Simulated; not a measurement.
# Au6Ge2Sr2, PBEsol: a self-consistent calculation at fixed positions

Program: an electronic-structure code (development build), plane waves with its own PAW datasets. The cell matches entry 4117647 of the Crystallography Open Database, at 1.029 times its volume per atom.

## Input

Lengths are in Å, energies in eV and positions fractional. Keys for the starting density, mixing and convergence are left out.

```yaml
crystal:
  lattice:
    - [6.308582, 0.0, 0.0]
    - [0.0, 6.308582, 0.0]
    - [0.0, 0.0, 5.56294]
  atoms:
    - { symbol: Au, position: [0.0, 0.5, 0.5] }
    - { symbol: Au, position: [0.0, 0.0, 0.5] }
    - { symbol: Au, position: [0.5, 0.0, 0.5] }
    - { symbol: Au, position: [0.5, 0.5, 0.5] }
    - { symbol: Au, position: [0.25, 0.25, 0.81975] }
    - { symbol: Au, position: [0.75, 0.75, 0.18025] }
    - { symbol: Ge, position: [0.25, 0.25, 0.2656] }
    - { symbol: Ge, position: [0.75, 0.75, 0.7344] }
    - { symbol: Sr, position: [0.25, 0.75, 0.0] }
    - { symbol: Sr, position: [0.75, 0.25, 0.0] }
kpoints:
  mp_grid: { grid: [3, 3, 3], shift: [0.5, 0.5, 0.5] }
magnetization:
  spin_polarized: false
scf:
  occupations: { method: fermi_dirac }
  lower_state_search: "off"
hamiltonian:
  pseudopotentials: { kind: paw }
  xc: pbesol
basis:
  ecutwfc: 420
```

## Result

- Free energy: -93539.0674 eV per cell, -9353.9067 eV per atom (its zero depends on the PAW datasets)
- Energy extrapolated to zero smearing: -93539.0080 eV per cell
- Valence electrons: 162
- k-points at the start of the run: 6
- Spin: not polarised

Electrons near each atom are the smooth valence density's integral over a sphere (radii in Å: Au 1.40, Ge 1.40, Sr 1.40). The spheres may overlap, only waves up to 11 Å⁻¹ are summed, and the values aren't ionic charges.

| Atom | Electrons |
|---|---|
| Au 1 | 17.88 |
| Au 2 | 17.88 |
| Au 3 | 17.88 |
| Au 4 | 17.88 |
| Au 5 | 17.93 |
| Au 6 | 17.93 |
| Ge 7 | 13.17 |
| Ge 8 | 13.17 |
| Sr 9 | 7.97 |
| Sr 10 | 7.97 |

Long-wave Fourier components of the smooth valence density, as its integral over the cell times exp(-iG·r), in electrons:

| h k l | d, Å | Re | Im |
|---|---|---|---|
| 0 0 1 | 5.563 | -38.8 | 0.00 |
| 1 1 0 | 4.461 | -40.0 | 0.00 |
| 1 -1 0 | 4.461 | 40.0 | 0.00 |
| 0 1 1 | 4.172 | 4.03 | 0.00 |
| 0 1 -1 | 4.172 | -4.03 | 0.00 |
| 1 0 1 | 4.172 | 4.03 | 0.00 |
| 1 0 -1 | 4.172 | -4.03 | 0.00 |
| 1 1 1 | 3.480 | 1.50 | 0.00 |
| 1 1 -1 | 3.480 | 1.50 | 0.00 |
| 1 -1 1 | 3.480 | -1.50 | 0.00 |
| 1 -1 -1 | 3.480 | -1.50 | 0.00 |
| 0 2 0 | 3.154 | -5.02 | 0.00 |
| 2 0 0 | 3.154 | -5.02 | 0.00 |
| 0 0 2 | 2.781 | 19.9 | 0.00 |

This state isn't known to be the ground state.
